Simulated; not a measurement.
# P4Fe4Se12, r2SCAN: a self-consistent calculation at fixed positions

Program: an electronic-structure code (development build), plane waves with its own PAW datasets. The cell is a crystal's, with a point defect. It was generated, and needn't be a real material.

## Input

Lengths are in Å, energies in eV and positions fractional. Keys for the starting density, mixing and convergence are left out.

```yaml
crystal:
  lattice:
    - [6.086204, 3.304725, -6.868414]
    - [-3.260863, 5.537131, 0.111181]
    - [2.952609, 1.802985, 6.865062]
  atoms:
    - { symbol: P, position: [0.464589, 0.98628, 0.085219] }
    - { symbol: P, position: [0.984329, 0.494256, 0.633048] }
    - { symbol: Fe, position: [0.161312, 0.0065, 0.671492] }
    - { symbol: Fe, position: [0.669788, 0.505596, 0.162909] }
    - { symbol: Se, position: [0.356408, 0.52347, 0.840972] }
    - { symbol: Fe, position: [0.833766, 0.978659, 0.292548] }
    - { symbol: Se, position: [0.433505, 0.659713, 0.16905] }
    - { symbol: Se, position: [0.914829, 0.177607, 0.630016] }
    - { symbol: Se, position: [0.120953, 0.713487, 0.866102] }
    - { symbol: Se, position: [0.59464, 0.161411, 0.3426] }
    - { symbol: Fe, position: [0.244662, 0.16286, 0.948721] }
    - { symbol: Se, position: [0.749663, 0.709115, 0.510193] }
    - { symbol: P, position: [0.081492, 0.507751, 0.404298] }
    - { symbol: P, position: [0.553821, 0.983762, 0.919668] }
    - { symbol: Se, position: [0.08487, 0.83388, 0.356695] }
    - { symbol: Se, position: [0.589712, 0.355562, 0.824581] }
    - { symbol: Se, position: [0.385094, 0.779236, 0.649663] }
    - { symbol: Se, position: [0.92981, 0.328571, 0.162915] }
    - { symbol: Se, position: [0.231624, 0.354767, 0.474125] }
    - { symbol: Se, position: [0.737162, 0.81127, 0.974097] }
kpoints:
  mp_grid: { grid: [2, 3, 3], shift: [0.5, 0.0, 0.5] }
magnetization:
  spin_polarized: false
scf:
  occupations: { method: fermi_dirac, width: 0.0303 }
  lower_state_search: "off"
hamiltonian:
  pseudopotentials: { kind: paw }
  xc: r2scan
basis:
  ecutwfc: 500
```

## Result

- Free energy: -86702.8004 eV per cell, -4335.1400 eV per atom (its zero depends on the PAW datasets)
- Energy extrapolated to zero smearing: -86702.7751 eV per cell
- Valence electrons: 276
- k-points at the start of the run: 9
- Spin: not polarised

Electrons near each atom are the smooth valence density's integral over a sphere (radii in Å: P 1.39, Fe 1.40, Se 1.40). The spheres may overlap, only waves up to 11 Å⁻¹ are summed, and the values aren't ionic charges.

| Atom | Electrons |
|---|---|
| P 1 | 5.53 |
| P 2 | 4.83 |
| Fe 3 | 15.53 |
| Fe 4 | 15.21 |
| Se 5 | 15.12 |
| Fe 6 | 15.26 |
| Se 7 | 15.10 |
| Se 8 | 15.16 |
| Se 9 | 15.00 |
| Se 10 | 14.98 |
| Fe 11 | 15.35 |
| Se 12 | 14.81 |
| P 13 | 6.53 |
| P 14 | 5.53 |
| Se 15 | 15.24 |
| Se 16 | 14.86 |
| Se 17 | 15.09 |
| Se 18 | 15.01 |
| Se 19 | 15.79 |
| Se 20 | 15.26 |

Long-wave Fourier components of the smooth valence density, as its integral over the cell times exp(-iG·r), in electrons:

| h k l | d, Å | Re | Im |
|---|---|---|---|
| 1 0 0 | 9.270 | -0.03 | -2.96 |
| 0 0 1 | 7.309 | 0.38 | 2.07 |
| 1 0 -1 | 6.863 | -75.3 | 5.97 |
| 0 1 0 | 6.422 | -2.02 | 11.8 |
| 1 -1 0 | 5.358 | 21.5 | 10.4 |
| 1 1 0 | 5.203 | 27.5 | -5.03 |
| 1 0 1 | 5.033 | 15.2 | -0.51 |
| 0 1 1 | 4.853 | -19.3 | 3.49 |
| 0 1 -1 | 4.796 | -14.3 | 2.72 |
| 1 -1 -1 | 4.772 | -4.56 | -11.2 |
| 2 0 0 | 4.635 | -22.9 | -12.2 |
| 2 0 -1 | 4.612 | -0.36 | 11.2 |
| 1 1 -1 | 4.611 | -8.88 | -17.0 |
| 1 -1 1 | 3.978 | 10.9 | -2.77 |

This state isn't known to be the ground state.
